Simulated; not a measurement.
# Sn2Ni6, a composed functional: a self-consistent calculation at fixed positions

Program: an electronic-structure code (development build), plane waves with its own PAW datasets. The cell is strained, with displaced atoms. It was generated, and needn't be a real material.

## Input

Lengths are in Å, energies in eV and positions fractional. Keys for the starting density, mixing and convergence are left out.

```yaml
crystal:
  lattice:
    - [2.589973, 4.370668, 0.169719]
    - [-2.681518, 4.423522, -0.091414]
    - [0.209599, 0.036287, 4.152988]
  atoms:
    - { symbol: Sn, position: [0.317561, 0.367365, 0.242947] }
    - { symbol: Sn, position: [0.667061, 0.669338, 0.733822] }
    - { symbol: Ni, position: [0.833687, 0.854421, 0.287625] }
    - { symbol: Ni, position: [0.154284, 0.691055, 0.745607] }
    - { symbol: Ni, position: [0.321626, 0.81608, 0.274486] }
    - { symbol: Ni, position: [0.187468, 0.13698, 0.788636] }
    - { symbol: Ni, position: [0.799317, 0.374768, 0.262768] }
    - { symbol: Ni, position: [0.667036, 0.153947, 0.733572] }
kpoints:
  mp_grid: { grid: [4, 4, 4], shift: [0.0, 0.5, 0.0] }
magnetization:
  spin_polarized: false
scf:
  occupations: { method: fermi_dirac }
  lower_state_search: "off"
hamiltonian:
  pseudopotentials: { kind: paw }
  xc: { exchange: r2scan, correlation: pbesol }
basis:
  ecutwfc: 500
```

## Result

- Free energy: -47193.4505 eV per cell, -5899.1813 eV per atom (its zero depends on the PAW datasets)
- Energy extrapolated to zero smearing: -47193.3798 eV per cell
- Valence electrons: 136
- k-points at the start of the run: 32
- Spin: not polarised

Electrons near each atom are the smooth valence density's integral over a sphere (radii in Å: Sn 1.40, Ni 1.38). The spheres may overlap, only waves up to 11 Å⁻¹ are summed, and the values aren't ionic charges.

| Atom | Electrons |
|---|---|
| Sn 1 | 12.76 |
| Sn 2 | 12.84 |
| Ni 3 | 18.14 |
| Ni 4 | 18.17 |
| Ni 5 | 18.19 |
| Ni 6 | 17.98 |
| Ni 7 | 18.15 |
| Ni 8 | 18.09 |

Long-wave Fourier components of the smooth valence density, as its integral over the cell times exp(-iG·r), in electrons:

| h k l | d, Å | Re | Im |
|---|---|---|---|
| 0 1 0 | 4.552 | 6.03 | 6.99 |
| 1 0 0 | 4.465 | 3.30 | 0.10 |
| 1 1 0 | 4.396 | 10.4 | 2.39 |
| 0 0 1 | 4.137 | -6.12 | 0.07 |
| 1 0 1 | 3.189 | 10.6 | -6.79 |
| 0 1 -1 | 3.186 | -8.98 | -16.0 |
| 1 1 1 | 3.042 | -10.1 | -7.31 |
| 1 1 -1 | 2.984 | 4.75 | -0.50 |
| 0 1 1 | 2.951 | 8.33 | 2.68 |
| 1 0 -1 | 2.901 | -8.69 | -7.25 |
| 1 -1 0 | 2.625 | -10.4 | -7.28 |
| 1 2 0 | 2.583 | -10.4 | 10.1 |
| 2 1 0 | 2.536 | -10.6 | 0.39 |
| 1 -1 1 | 2.324 | 7.46 | -2.11 |

This state isn't known to be the ground state.
